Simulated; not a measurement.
# Zn8C8Ca3Sr, a composed functional: a self-consistent calculation at fixed positions

Program: an electronic-structure code (development build), plane waves with its own PAW datasets. The cell is a crystal's, with a point defect. It was generated, and needn't be a real material.

## Input

Lengths are in Å, energies in eV and positions fractional. Keys for the starting density, mixing and convergence are left out.

```yaml
crystal:
  lattice:
    - [1.862665, 3.333067, -6.498385]
    - [-3.958798, 6.726618, -0.038013]
    - [1.939813, 3.303299, 6.505942]
  atoms:
    - { symbol: Zn, position: [0.352605, 0.1688, 0.976424] }
    - { symbol: Zn, position: [0.361626, 0.654342, 0.984528] }
    - { symbol: Zn, position: [0.851757, 0.16501, 0.473949] }
    - { symbol: Zn, position: [0.851248, 0.662599, 0.484231] }
    - { symbol: Zn, position: [0.146273, 0.337102, 0.506459] }
    - { symbol: Zn, position: [0.147634, 0.833809, 0.521865] }
    - { symbol: Zn, position: [0.64901, 0.330202, 0.011104] }
    - { symbol: Zn, position: [0.652652, 0.823817, 0.023699] }
    - { symbol: C, position: [0.035195, 0.163458, 0.292812] }
    - { symbol: C, position: [0.03508, 0.66334, 0.292798] }
    - { symbol: C, position: [0.53305, 0.164709, 0.798005] }
    - { symbol: C, position: [0.532108, 0.664012, 0.790937] }
    - { symbol: C, position: [0.472745, 0.337364, 0.211616] }
    - { symbol: C, position: [0.457743, 0.840152, 0.206227] }
    - { symbol: C, position: [0.961099, 0.331015, 0.707424] }
    - { symbol: C, position: [0.962999, 0.829826, 0.703927] }
    - { symbol: Ca, position: [0.993685, 0.998879, 0.999868] }
    - { symbol: Sr, position: [0.995654, 0.508325, 0.998795] }
    - { symbol: Ca, position: [0.493303, 0.997343, 0.496459] }
    - { symbol: Ca, position: [0.496954, 0.501538, 0.5008] }
kpoints:
  mp_grid: { grid: [3, 3, 3], shift: [0.5, 0.5, 0.5] }
magnetization:
  spin_polarized: false
scf:
  occupations: { method: fermi_dirac }
  lower_state_search: "off"
hamiltonian:
  pseudopotentials: { kind: paw }
  xc:
    exchange: { pbe: { weight: 1.0, kappa: 1.136, mu: 0.2437 } }
    correlation: lyp
total_charge: 2
basis:
  ecutwfc: 420
```

## Result

- Free energy: -37737.8627 eV per cell, -1886.8931 eV per atom (its zero depends on the PAW datasets)
- Energy extrapolated to zero smearing: -37737.5601 eV per cell
- Valence electrons: 166
- k-points at the start of the run: 14
- Spin: not polarised

Electrons near each atom are the smooth valence density's integral over a sphere (radii in Å: Zn 1.40, C 1.06, Ca 1.40, Sr 1.40). The spheres may overlap, only waves up to 11 Å⁻¹ are summed, and the values aren't ionic charges.

| Atom | Electrons |
|---|---|
| Zn 1 | 11.12 |
| Zn 2 | 11.15 |
| Zn 3 | 11.14 |
| Zn 4 | 11.12 |
| Zn 5 | 11.13 |
| Zn 6 | 11.15 |
| Zn 7 | 11.17 |
| Zn 8 | 11.14 |
| C 9 | 3.38 |
| C 10 | 3.39 |
| C 11 | 3.37 |
| C 12 | 3.40 |
| C 13 | 3.36 |
| C 14 | 3.32 |
| C 15 | 3.33 |
| C 16 | 3.35 |
| Ca 17 | 8.35 |
| Sr 18 | 8.07 |
| Ca 19 | 8.35 |
| Ca 20 | 8.37 |

Long-wave Fourier components of the smooth valence density, as its integral over the cell times exp(-iG·r), in electrons:

| h k l | d, Å | Re | Im |
|---|---|---|---|
| 0 1 0 | 6.779 | -1.23 | 0.41 |
| 1 0 -1 | 6.502 | -27.9 | 2.31 |
| 1 1 0 | 5.952 | 0.74 | 0.20 |
| 0 0 1 | 5.935 | -0.47 | -0.76 |
| 0 1 1 | 5.931 | -0.61 | -0.60 |
| 1 0 0 | 5.897 | -0.62 | 0.84 |
| 1 1 -1 | 4.722 | 1.36 | 0.49 |
| 1 -1 -1 | 4.663 | 0.23 | -0.39 |
| 1 1 1 | 3.824 | 0.67 | 1.51 |
| 1 2 0 | 3.747 | 0.24 | -1.62 |
| 0 1 -1 | 3.730 | 0.38 | 0.06 |
| 0 2 1 | 3.727 | -1.44 | -2.06 |
| 1 -1 0 | 3.706 | 1.97 | -0.24 |
| 2 1 -1 | 3.643 | 0.11 | -0.04 |

This state isn't known to be the ground state.
